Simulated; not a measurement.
# Zn2CuAs2O7, r2SCAN: a self-consistent calculation at fixed positions

Program: an electronic-structure code (development build), plane waves with its own PAW datasets. The cell is a crystal's, with a point defect. It was generated, and needn't be a real material.

## Input

Lengths are in Å, energies in eV and positions fractional. Keys for the starting density, mixing and convergence are left out.

```yaml
crystal:
  lattice:
    - [4.933364, 0.032226, -0.036209]
    - [0.499002, 6.497301, 0.021656]
    - [-2.009461, -1.695427, 4.347741]
  atoms:
    - { symbol: Zn, position: [0.24327, 0.177245, 0.724932] }
    - { symbol: Zn, position: [0.766913, 0.817941, 0.263152] }
    - { symbol: Cu, position: [0.492033, 0.488747, 0.480361] }
    - { symbol: As, position: [0.882147, 0.281312, 0.147727] }
    - { symbol: As, position: [0.121619, 0.717677, 0.871166] }
    - { symbol: O, position: [0.159639, 0.339979, 0.112999] }
    - { symbol: O, position: [0.914454, 0.132322, 0.364795] }
    - { symbol: O, position: [0.113563, 0.874335, 0.647457] }
    - { symbol: O, position: [0.653779, 0.164997, 0.77748] }
    - { symbol: O, position: [0.348409, 0.839283, 0.248537] }
    - { symbol: O, position: [0.752515, 0.525379, 0.286674] }
    - { symbol: O, position: [0.265144, 0.469196, 0.721634] }
kpoints:
  mp_grid: { grid: [4, 3, 4], shift: [0.0, 0.0, 0.5] }
magnetization:
  spin_polarized: false
scf:
  occupations: { method: fermi_dirac }
  lower_state_search: "off"
hamiltonian:
  pseudopotentials: { kind: paw }
  xc: r2scan
basis:
  ecutwfc: 500
```

## Result

- Free energy: -26986.2698 eV per cell, -2248.8558 eV per atom (its zero depends on the PAW datasets)
- Energy extrapolated to zero smearing: -26986.2190 eV per cell
- Valence electrons: 115
- k-points at the start of the run: 24
- Spin: not polarised

Electrons near each atom are the smooth valence density's integral over a sphere (radii in Å: Zn 1.40, Cu 1.40, As 1.40, O 0.95). The spheres may overlap, only waves up to 11 Å⁻¹ are summed, and the values aren't ionic charges.

| Atom | Electrons |
|---|---|
| Zn 1 | 12.27 |
| Zn 2 | 11.61 |
| Cu 3 | 18.70 |
| As 4 | 17.68 |
| As 5 | 15.64 |
| O 6 | 6.06 |
| O 7 | 5.92 |
| O 8 | 5.81 |
| O 9 | 5.83 |
| O 10 | 5.75 |
| O 11 | 5.90 |
| O 12 | 5.83 |

Long-wave Fourier components of the smooth valence density, as its integral over the cell times exp(-iG·r), in electrons:

| h k l | d, Å | Re | Im |
|---|---|---|---|
| 0 1 0 | 6.063 | -14.0 | -6.24 |
| 1 0 0 | 4.501 | 7.35 | -6.27 |
| 0 1 -1 | 4.341 | 6.27 | -5.28 |
| 0 0 1 | 4.339 | -7.26 | -6.02 |
| 1 0 -1 | 4.040 | -11.1 | -0.12 |
| 1 1 -1 | 3.875 | 10.2 | -0.83 |
| 1 -1 0 | 3.748 | 10.5 | 3.21 |
| 1 1 0 | 3.494 | 18.0 | 1.05 |
| 0 2 -1 | 3.051 | -47.8 | 0.19 |
| 0 1 1 | 3.049 | 9.33 | 2.99 |
| 0 2 0 | 3.031 | -12.5 | 6.00 |
| 1 -1 -1 | 3.010 | -43.3 | 5.88 |
| 1 2 -1 | 2.813 | 13.7 | 4.27 |
| 1 -1 1 | 2.689 | -10.2 | 0.54 |

This state isn't known to be the ground state.
